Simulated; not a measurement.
# Pb4S4, BLYP: a self-consistent calculation at fixed positions

Program: an electronic-structure code (development build), plane waves with its own PAW datasets. The cell is a known structure type with other elements put in, then strained and with its atoms displaced. It was generated, and needn't be a real material.

## Input

Lengths are in Å, energies in eV and positions fractional. Keys for the starting density, mixing and convergence are left out.

```yaml
crystal:
  lattice:
    - [-3.970105, 3.966189, 3.444814]
    - [4.013128, -4.005948, 3.539599]
    - [3.95406, 3.989903, -3.490338]
  atoms:
    - { symbol: Pb, position: [0.776491, 0.239431, 0.519521] }
    - { symbol: Pb, position: [0.252714, 0.727794, 0.493279] }
    - { symbol: Pb, position: [0.264885, 0.263211, 0.004942] }
    - { symbol: Pb, position: [0.74513, 0.723528, 0.990704] }
    - { symbol: S, position: [0.656061, 0.159084, 0.830614] }
    - { symbol: S, position: [0.193656, 0.340605, 0.505554] }
    - { symbol: S, position: [0.301411, 0.802049, 0.133078] }
    - { symbol: S, position: [0.843212, 0.692101, 0.495161] }
kpoints:
  mp_grid: { grid: [4, 4, 3], shift: [0.5, 0.5, 0.5] }
magnetization:
  spin_polarized: false
scf:
  occupations: { method: cold, width: 0.107 }
  lower_state_search: "off"
hamiltonian:
  pseudopotentials: { kind: paw }
  xc: blyp
basis:
  ecutwfc: 420
```

## Result

- Free energy: -51365.5116 eV per cell, -6420.6889 eV per atom (its zero depends on the PAW datasets)
- Energy extrapolated to zero smearing: -51365.5063 eV per cell
- Valence electrons: 80
- k-points at the start of the run: 24
- Spin: not polarised

Electrons near each atom are the smooth valence density's integral over a sphere (radii in Å: Pb 1.40, S 1.32). The spheres may overlap, only waves up to 11 Å⁻¹ are summed, and the values aren't ionic charges.

| Atom | Electrons |
|---|---|
| Pb 1 | 12.06 |
| Pb 2 | 12.14 |
| Pb 3 | 11.79 |
| Pb 4 | 11.79 |
| S 5 | 5.31 |
| S 6 | 5.34 |
| S 7 | 5.21 |
| S 8 | 5.21 |

Long-wave Fourier components of the smooth valence density, as its integral over the cell times exp(-iG·r), in electrons:

| h k l | d, Å | Re | Im |
|---|---|---|---|
| 1 -1 0 | 5.641 | -3.68 | 2.50 |
| 0 0 1 | 5.618 | -4.08 | 1.84 |
| 0 1 0 | 5.284 | -3.67 | 0.75 |
| 0 1 -1 | 5.278 | -3.32 | -0.61 |
| 1 0 -1 | 5.220 | -0.26 | 0.59 |
| 1 0 0 | 5.219 | 0.38 | -1.14 |
| 1 -1 -1 | 3.983 | 28.4 | -4.01 |
| 1 -1 1 | 3.978 | 27.9 | -5.88 |
| 1 1 -1 | 3.492 | -20.7 | -1.30 |
| 1 -2 0 | 3.198 | -11.3 | 0.04 |
| 1 -2 1 | 3.195 | 7.67 | 0.34 |
| 0 1 1 | 3.177 | 7.62 | 1.06 |
| 0 1 -2 | 3.173 | -6.66 | 1.17 |
| 1 0 -2 | 3.162 | 7.73 | -0.91 |

This state isn't known to be the ground state.
